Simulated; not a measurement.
# Sr4Pd4In2, a composed functional: a self-consistent calculation at fixed positions

Program: an electronic-structure code (development build), plane waves with its own PAW datasets. The cell is strained, with displaced atoms. It was generated, and needn't be a real material.

## Input

Lengths are in Å, energies in eV and positions fractional. Keys for the starting density, mixing and convergence are left out.

```yaml
crystal:
  lattice:
    - [-0.082707, 5.773094, 0.018073]
    - [5.154625, -2.958407, 0.08742]
    - [1.767115, -0.05109, -7.853144]
  atoms:
    - { symbol: Sr, position: [0.485743, 0.708103, 0.638092] }
    - { symbol: Sr, position: [0.780601, 0.290067, 0.864726] }
    - { symbol: Sr, position: [0.492421, 0.279968, 0.360801] }
    - { symbol: Sr, position: [0.208206, 0.689308, 0.153926] }
    - { symbol: Pd, position: [0.255487, 0.241002, 0.991659] }
    - { symbol: Pd, position: [0.991891, 0.745779, 0.502188] }
    - { symbol: Pd, position: [0.739936, 0.723308, 0.999202] }
    - { symbol: Pd, position: [0.003847, 0.26728, 0.497644] }
    - { symbol: In, position: [0.130578, 0.011725, 0.753687] }
    - { symbol: In, position: [0.859524, 0.000713, 0.250759] }
kpoints:
  mp_grid: { grid: [4, 4, 3], shift: [0.0, 0.0, 0.0] }
magnetization:
  spin_polarized: false
scf:
  occupations: { method: gaussian, width: 0.0141 }
  lower_state_search: "off"
hamiltonian:
  pseudopotentials: { kind: paw }
  xc: { exchange: rpw86, correlation: lda }
basis:
  ecutwfc: 420
```

## Result

- Free energy: -54186.2774 eV per cell, -5418.6277 eV per atom (its zero depends on the PAW datasets)
- Energy extrapolated to zero smearing: -54186.2772 eV per cell
- Valence electrons: 138
- k-points at the start of the run: 26
- Spin: not polarised

Electrons near each atom are the smooth valence density's integral over a sphere (radii in Å: Sr 1.40, Pd 1.40, In 1.40). The spheres may overlap, only waves up to 11 Å⁻¹ are summed, and the values aren't ionic charges.

| Atom | Electrons |
|---|---|
| Sr 1 | 8.15 |
| Sr 2 | 8.14 |
| Sr 3 | 8.15 |
| Sr 4 | 8.14 |
| Pd 5 | 17.50 |
| Pd 6 | 17.44 |
| Pd 7 | 17.43 |
| Pd 8 | 17.45 |
| In 9 | 11.84 |
| In 10 | 11.76 |

Long-wave Fourier components of the smooth valence density, as its integral over the cell times exp(-iG·r), in electrons:

| h k l | d, Å | Re | Im |
|---|---|---|---|
| 0 0 1 | 7.885 | -0.33 | 0.27 |
| 1 -1 0 | 5.059 | 32.7 | -1.54 |
| 0 1 0 | 5.008 | 9.40 | -1.34 |
| 1 0 0 | 4.945 | 31.8 | -0.03 |
| 0 1 1 | 4.674 | 0.95 | -0.57 |
| 1 -1 -1 | 4.482 | 14.6 | -4.96 |
| 1 0 1 | 4.377 | -14.7 | 0.65 |
| 1 -1 1 | 4.064 | 25.9 | -0.87 |
| 1 0 -1 | 4.024 | -25.5 | 0.61 |
| 0 0 2 | 3.942 | 32.0 | 2.48 |
| 0 1 -1 | 3.889 | -0.92 | -1.29 |
| 0 1 2 | 3.453 | 3.30 | 1.05 |
| 1 -1 -2 | 3.286 | 4.65 | -5.15 |
| 1 0 2 | 3.233 | 5.76 | 1.23 |

This state isn't known to be the ground state.
